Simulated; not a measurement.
# Sn3Ir3Lu3, RPBE: a self-consistent calculation at fixed positions

Program: an electronic-structure code (development build), plane waves with its own PAW datasets. The cell is a known structure type with other elements put in, then strained and with its atoms displaced. It was generated, and needn't be a real material.

## Input

Lengths are in Å, energies in eV and positions fractional. Keys for the starting density, mixing and convergence are left out.

```yaml
crystal:
  lattice:
    - [3.852404, 6.67494, -0.00515]
    - [-3.849629, 6.673337, -0.000429]
    - [-0.002359, -0.00161, 3.850524]
  atoms:
    - { symbol: Sn, position: [0.766675, 0.21264, 0.558818] }
    - { symbol: Sn, position: [0.272344, 0.00146, 0.516033] }
    - { symbol: Sn, position: [0.000239, 0.727855, 0.500511] }
    - { symbol: Ir, position: [0.020713, 0.936881, 0.979437] }
    - { symbol: Lu, position: [0.390497, 0.596467, 0.956344] }
    - { symbol: Lu, position: [0.586482, 0.970263, 0.068423] }
    - { symbol: Lu, position: [0.972929, 0.429924, 0.9462] }
    - { symbol: Ir, position: [0.348178, 0.298119, 0.500186] }
    - { symbol: Ir, position: [0.661406, 0.650032, 0.505067] }
kpoints:
  mp_grid: { grid: [3, 3, 5], shift: [0.0, 0.0, 0.5] }
magnetization:
  spin_polarized: false
scf:
  occupations: { method: gaussian, width: 0.0456 }
  lower_state_search: "off"
hamiltonian:
  pseudopotentials: { kind: paw }
  xc: rpbe
basis:
  ecutwfc: 420
```

## Result

- Free energy: -98183.9928 eV per cell, -10909.3325 eV per atom (its zero depends on the PAW datasets)
- Energy extrapolated to zero smearing: -98183.9901 eV per cell
- Valence electrons: 168
- k-points at the start of the run: 23
- Spin: not polarised

Electrons near each atom are the smooth valence density's integral over a sphere (radii in Å: Sn 1.40, Ir 1.40, Lu 1.40). The spheres may overlap, only waves up to 11 Å⁻¹ are summed, and the values aren't ionic charges.

| Atom | Electrons |
|---|---|
| Sn 1 | 12.27 |
| Sn 2 | 12.37 |
| Sn 3 | 12.51 |
| Ir 4 | 16.16 |
| Lu 5 | 22.88 |
| Lu 6 | 22.94 |
| Lu 7 | 22.87 |
| Ir 8 | 15.91 |
| Ir 9 | 15.99 |

Long-wave Fourier components of the smooth valence density, as its integral over the cell times exp(-iG·r), in electrons:

| h k l | d, Å | Re | Im |
|---|---|---|---|
| 1 1 0 | 6.674 | -8.96 | 0.40 |
| 1 0 0 | 6.672 | -4.59 | -0.27 |
| 0 1 0 | 6.670 | -2.96 | 11.3 |
| 2 1 0 | 3.853 | 9.88 | -16.0 |
| 1 2 0 | 3.852 | -0.74 | 23.1 |
| 1 -1 0 | 3.851 | -5.37 | 9.85 |
| 0 0 1 | 3.850 | 13.6 | 10.2 |
| 1 0 -1 | 3.337 | 0.13 | -11.1 |
| 2 2 0 | 3.337 | 28.2 | 13.3 |
| 1 1 -1 | 3.337 | -2.41 | -10.8 |
| 2 0 0 | 3.336 | 22.9 | 9.74 |
| 0 1 1 | 3.336 | 0.11 | -3.28 |
| 0 2 0 | 3.335 | 22.5 | 0.65 |
| 1 1 1 | 3.334 | 9.75 | 12.0 |

This state isn't known to be the ground state.
